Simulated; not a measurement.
# SrCo, PBE: a self-consistent calculation at fixed positions

Program: an electronic-structure code (development build), plane waves with its own PAW datasets. The cell is a known structure type with other elements put in, then strained and with its atoms displaced. It was generated, and needn't be a real material.

## Input

Lengths are in Å, energies in eV and positions fractional. Keys for the starting density, mixing and convergence are left out.

```yaml
crystal:
  lattice:
    - [3.561295, -0.066206, -0.043978]
    - [-0.066206, 3.47596, -0.074358]
    - [-0.043978, -0.074358, 3.410371]
  atoms:
    - { symbol: Sr, position: [0.998089, 0.927928, 0.030095] }
    - { symbol: Co, position: [0.499476, 0.562658, 0.536241] }
kpoints:
  mp_grid: { grid: [5, 5, 5], shift: [0.0, 0.0, 0.5] }
magnetization:
  spin_polarized: false
scf:
  occupations: { method: fermi_dirac }
  lower_state_search: "off"
hamiltonian:
  pseudopotentials: { kind: paw }
  xc: pbe
basis:
  ecutwfc: 420
```

## Result

- Free energy: -8668.4146 eV per cell, -4334.2073 eV per atom (its zero depends on the PAW datasets)
- Energy extrapolated to zero smearing: -8668.3451 eV per cell
- Valence electrons: 27
- k-points at the start of the run: 63
- Spin: not polarised

Electrons near each atom are the smooth valence density's integral over a sphere (radii in Å: Sr 1.40, Co 1.39). The spheres may overlap, only waves up to 11 Å⁻¹ are summed, and the values aren't ionic charges.

| Atom | Electrons |
|---|---|
| Sr 1 | 8.29 |
| Co 2 | 16.39 |

Long-wave Fourier components of the smooth valence density, as its integral over the cell times exp(-iG·r), in electrons:

| h k l | d, Å | Re | Im |
|---|---|---|---|
| 1 0 0 | 3.558 | -8.10 | 0.02 |
| 0 1 0 | 3.472 | -7.58 | 7.58 |
| 0 0 1 | 3.407 | -7.85 | 2.03 |
| 1 -1 0 | 2.534 | 13.9 | 2.88 |
| 1 0 -1 | 2.494 | 14.5 | 3.31 |
| 0 1 -1 | 2.487 | 14.0 | 0.25 |
| 1 1 0 | 2.438 | 13.4 | -2.72 |
| 1 0 1 | 2.429 | 14.2 | -3.09 |
| 0 1 1 | 2.380 | 12.1 | -5.56 |
| 1 -1 1 | 2.046 | -7.64 | -3.11 |
| 1 1 -1 | 2.031 | -7.65 | 3.06 |
| 1 -1 -1 | 2.021 | -5.52 | -6.26 |
| 1 1 1 | 1.938 | -5.51 | 6.00 |
| 2 0 0 | 1.779 | 10.2 | 0.09 |

This state isn't known to be the ground state.
